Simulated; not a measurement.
# Cs3CuCl6, PBEsol: a self-consistent calculation at fixed positions

Program: an electronic-structure code (development build), plane waves with its own PAW datasets. The cell is a known structure type with other elements put in, at an estimated volume. It was generated, and needn't be a real material.

## Input

Lengths are in Å, energies in eV and positions fractional. Keys for the starting density, mixing and convergence are left out.

```yaml
crystal:
  lattice:
    - [0.0, 5.19091922, 5.19091922]
    - [5.19091922, 0.0, 5.19091922]
    - [5.19091922, 5.19091922, 0.0]
  atoms:
    - { symbol: Cs, position: [0.75, 0.75, 0.75] }
    - { symbol: Cs, position: [0.25, 0.25, 0.25] }
    - { symbol: Cs, position: [0.0, 0.0, 0.0] }
    - { symbol: Cu, position: [0.5, 0.5, 0.5] }
    - { symbol: Cl, position: [0.3067, 0.6933, 0.6933] }
    - { symbol: Cl, position: [0.6933, 0.3067, 0.6933] }
    - { symbol: Cl, position: [0.6933, 0.3067, 0.3067] }
    - { symbol: Cl, position: [0.3067, 0.6933, 0.3067] }
    - { symbol: Cl, position: [0.6933, 0.6933, 0.3067] }
    - { symbol: Cl, position: [0.3067, 0.3067, 0.6933] }
kpoints:
  mp_grid: { grid: [3, 3, 3], shift: [0.0, 0.0, 0.0] }
magnetization:
  spin_polarized: false
scf:
  occupations: { method: fermi_dirac }
  lower_state_search: "off"
hamiltonian:
  pseudopotentials: { kind: paw }
  xc: pbesol
basis:
  ecutwfc: 420
```

## Result

- Free energy: -29719.5537 eV per cell, -2971.9554 eV per atom (its zero depends on the PAW datasets)
- Energy extrapolated to zero smearing: -29719.4536 eV per cell
- Valence electrons: 88
- k-points at the start of the run: 4
- Spin: not polarised

Electrons near each atom are the smooth valence density's integral over a sphere (radii in Å: Cs 1.40, Cu 1.40, Cl 1.28). The spheres may overlap, only waves up to 11 Å⁻¹ are summed, and the values aren't ionic charges.

| Atom | Electrons |
|---|---|
| Cs 1 | 6.67 |
| Cs 2 | 6.67 |
| Cs 3 | 6.71 |
| Cu 4 | 21.00 |
| Cl 5 | 6.43 |
| Cl 6 | 6.43 |
| Cl 7 | 6.43 |
| Cl 8 | 6.43 |
| Cl 9 | 6.43 |
| Cl 10 | 6.43 |

Long-wave Fourier components of the smooth valence density, as its integral over the cell times exp(-iG·r), in electrons:

| h k l | d, Å | Re | Im |
|---|---|---|---|
| 0 0 1 | 5.994 | -23.3 | 0.00 |
| 0 1 0 | 5.994 | -23.3 | 0.00 |
| 1 0 0 | 5.994 | -23.3 | 0.00 |
| 1 1 1 | 5.994 | -23.3 | 0.00 |
| 0 1 1 | 5.191 | 25.0 | 0.00 |
| 1 0 1 | 5.191 | 25.0 | 0.00 |
| 1 1 0 | 5.191 | 25.0 | 0.00 |
| 1 2 1 | 3.671 | 23.4 | 0.00 |
| 2 1 1 | 3.671 | 23.4 | 0.00 |
| 0 1 -1 | 3.671 | 23.4 | 0.00 |
| 1 0 -1 | 3.671 | 23.4 | 0.00 |
| 1 1 2 | 3.671 | 23.4 | 0.00 |
| 1 -1 0 | 3.671 | 23.4 | 0.00 |
| 0 1 2 | 3.130 | -9.98 | 0.00 |

This state isn't known to be the ground state.
